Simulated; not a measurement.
# La3Sn7Co2, r2SCAN: a self-consistent calculation at fixed positions

Program: an electronic-structure code (development build), plane waves with its own PAW datasets. The cell matches entry 1524263 of the Crystallography Open Database, at 1.045 times its volume per atom.

## Input

Lengths are in Å, energies in eV and positions fractional. Keys for the starting density, mixing and convergence are left out.

```yaml
crystal:
  lattice:
    - [4.658277, 0.0, 0.0]
    - [2.329139, -14.005278, 0.0]
    - [0.0, 0.0, -4.668426]
  atoms:
    - { symbol: La, position: [0.1845, 0.631, 0.0] }
    - { symbol: La, position: [0.8155, 0.369, 0.0] }
    - { symbol: Sn, position: [0.0907, 0.8186, 0.5] }
    - { symbol: Sn, position: [0.9093, 0.1814, 0.5] }
    - { symbol: La, position: [0.5, 0.0, 0.5] }
    - { symbol: Sn, position: [0.0, 0.0, 0.0] }
    - { symbol: Sn, position: [0.2822, 0.4356, 0.5] }
    - { symbol: Sn, position: [0.7178, 0.5644, 0.5] }
    - { symbol: Sn, position: [0.4095, 0.181, 0.0] }
    - { symbol: Sn, position: [0.5905, 0.819, 0.0] }
    - { symbol: Co, position: [0.3717, 0.2566, 0.5] }
    - { symbol: Co, position: [0.6283, 0.7434, 0.5] }
kpoints:
  mp_grid: { grid: [4, 2, 4], shift: [0.5, 0.5, 0.5] }
magnetization:
  spin_polarized: false
scf:
  occupations: { method: cold, width: 0.2659 }
  lower_state_search: "off"
hamiltonian:
  pseudopotentials: { kind: paw }
  xc: r2scan
basis:
  ecutwfc: 500
```

## Result

- Free energy: -71334.0994 eV per cell, -5944.5083 eV per atom (its zero depends on the PAW datasets)
- Energy extrapolated to zero smearing: -71334.1098 eV per cell
- Valence electrons: 165
- k-points at the start of the run: 8
- Spin: not polarised

Electrons near each atom are the smooth valence density's integral over a sphere (radii in Å: La 1.40, Sn 1.40, Co 1.39). The spheres may overlap, only waves up to 11 Å⁻¹ are summed, and the values aren't ionic charges.

| Atom | Electrons |
|---|---|
| La 1 | 8.12 |
| La 2 | 8.12 |
| Sn 3 | 12.32 |
| Sn 4 | 12.32 |
| La 5 | 8.23 |
| Sn 6 | 12.25 |
| Sn 7 | 12.38 |
| Sn 8 | 12.38 |
| Sn 9 | 12.32 |
| Sn 10 | 12.32 |
| Co 11 | 16.79 |
| Co 12 | 16.79 |

Long-wave Fourier components of the smooth valence density, as its integral over the cell times exp(-iG·r), in electrons:

| h k l | d, Å | Re | Im |
|---|---|---|---|
| 0 1 0 | 14.005 | 6.24 | 0.00 |
| 0 2 0 | 7.003 | -27.1 | 0.00 |
| 0 3 0 | 4.668 | -17.2 | 0.00 |
| 0 0 1 | 4.668 | -34.0 | 0.00 |
| 1 0 0 | 4.595 | -15.7 | 0.00 |
| 1 1 0 | 4.595 | -15.7 | 0.00 |
| 0 1 1 | 4.429 | 15.9 | 0.00 |
| 0 1 -1 | 4.429 | 15.9 | 0.00 |
| 1 -1 0 | 4.168 | 26.0 | 0.00 |
| 1 2 0 | 4.168 | 26.0 | 0.00 |
| 0 2 1 | 3.884 | 18.0 | 0.00 |
| 0 2 -1 | 3.884 | 18.0 | 0.00 |
| 1 3 0 | 3.582 | 14.6 | 0.00 |
| 1 -2 0 | 3.582 | 14.6 | 0.00 |

This state isn't known to be the ground state.
